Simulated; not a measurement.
# Cr2P2, r2SCAN +U: a self-consistent calculation at fixed positions

Program: an electronic-structure code (development build), plane waves with its own PAW datasets. The cell is a known structure type with other elements put in, at an estimated volume. It was generated, and needn't be a real material.

## Input

Lengths are in Å, energies in eV and positions fractional. Keys for the starting density, mixing and convergence are left out.

```yaml
crystal:
  lattice:
    - [5.06098434, 2.53049217, 2.53049217]
    - [2.53049217, 5.06098434, 2.53049217]
    - [2.53049217, 2.53049217, 5.06098434]
  atoms:
    - { symbol: Cr, position: [0.0, 0.0, 0.0], spin: 3.0 }
    - { symbol: Cr, position: [0.5, 0.5, 0.5], spin: 3.0 }
    - { symbol: P, position: [0.25, 0.25, 0.25] }
    - { symbol: P, position: [0.75, 0.75, 0.75] }
kpoints:
  mp_grid: { grid: [6, 6, 6], shift: [0.5, 0.5, 0.5] }
magnetization:
  spin_polarized: true
scf:
  occupations: { method: fermi_dirac }
hamiltonian:
  pseudopotentials: { kind: paw }
  xc: r2scan
  hubbard:
    projectors: all-electron-ortho-atomic
    sites: [{ species: Cr, l: d, u_eff: 3.8 }]
basis:
  ecutwfc: 500
```

## Result

- Free energy: -8281.2260 eV per cell, -2070.3065 eV per atom (its zero depends on the PAW datasets)
- Energy extrapolated to zero smearing: -8281.1982 eV per cell
- Valence electrons: 38
- k-points at the start of the run: 28
- Spin: collinear
- Total spin moment of the cell: about 6.2 μB

Electrons near each atom are the smooth valence density's integral over a sphere (radii in Å: Cr 1.40, P 1.39). The spheres may overlap, only waves up to 11 Å⁻¹ are summed, and the values aren't ionic charges. The spin moments are the program's own, from other spheres that don't overlap.

| Atom | Electrons | Spin moment, μB |
|---|---|---|
| Cr 1 | 13.21 | 3.37 |
| Cr 2 | 13.21 | 3.37 |
| P 3 | 4.69 | -0.46 |
| P 4 | 4.69 | -0.46 |

Long-wave Fourier components of the smooth valence density, as the integral over the cell of the density times exp(-iG·r), in electrons:

| h k l | d, Å | Re | Im |
|---|---|---|---|
| 0 1 1 | 2.922 | 15.0 | 0.00 |
| 1 1 0 | 2.922 | 15.0 | 0.00 |
| 1 0 1 | 2.922 | 15.0 | 0.00 |
| 2 2 2 | 2.922 | 15.0 | 0.00 |
| 1 1 2 | 2.530 | 18.8 | 0.00 |
| 1 2 1 | 2.530 | 18.8 | 0.00 |
| 2 1 1 | 2.530 | 18.8 | 0.00 |
| 0 1 -1 | 1.789 | 11.8 | 0.00 |
| 1 0 -1 | 1.789 | 11.8 | 0.00 |
| 1 -1 0 | 1.789 | 11.8 | 0.00 |
| 2 3 3 | 1.789 | 11.8 | 0.00 |
| 3 2 3 | 1.789 | 11.8 | 0.00 |
| 3 3 2 | 1.789 | 11.8 | 0.00 |
| 0 0 2 | 1.526 | 9.75 | 0.00 |

This state isn't known to be the ground state.
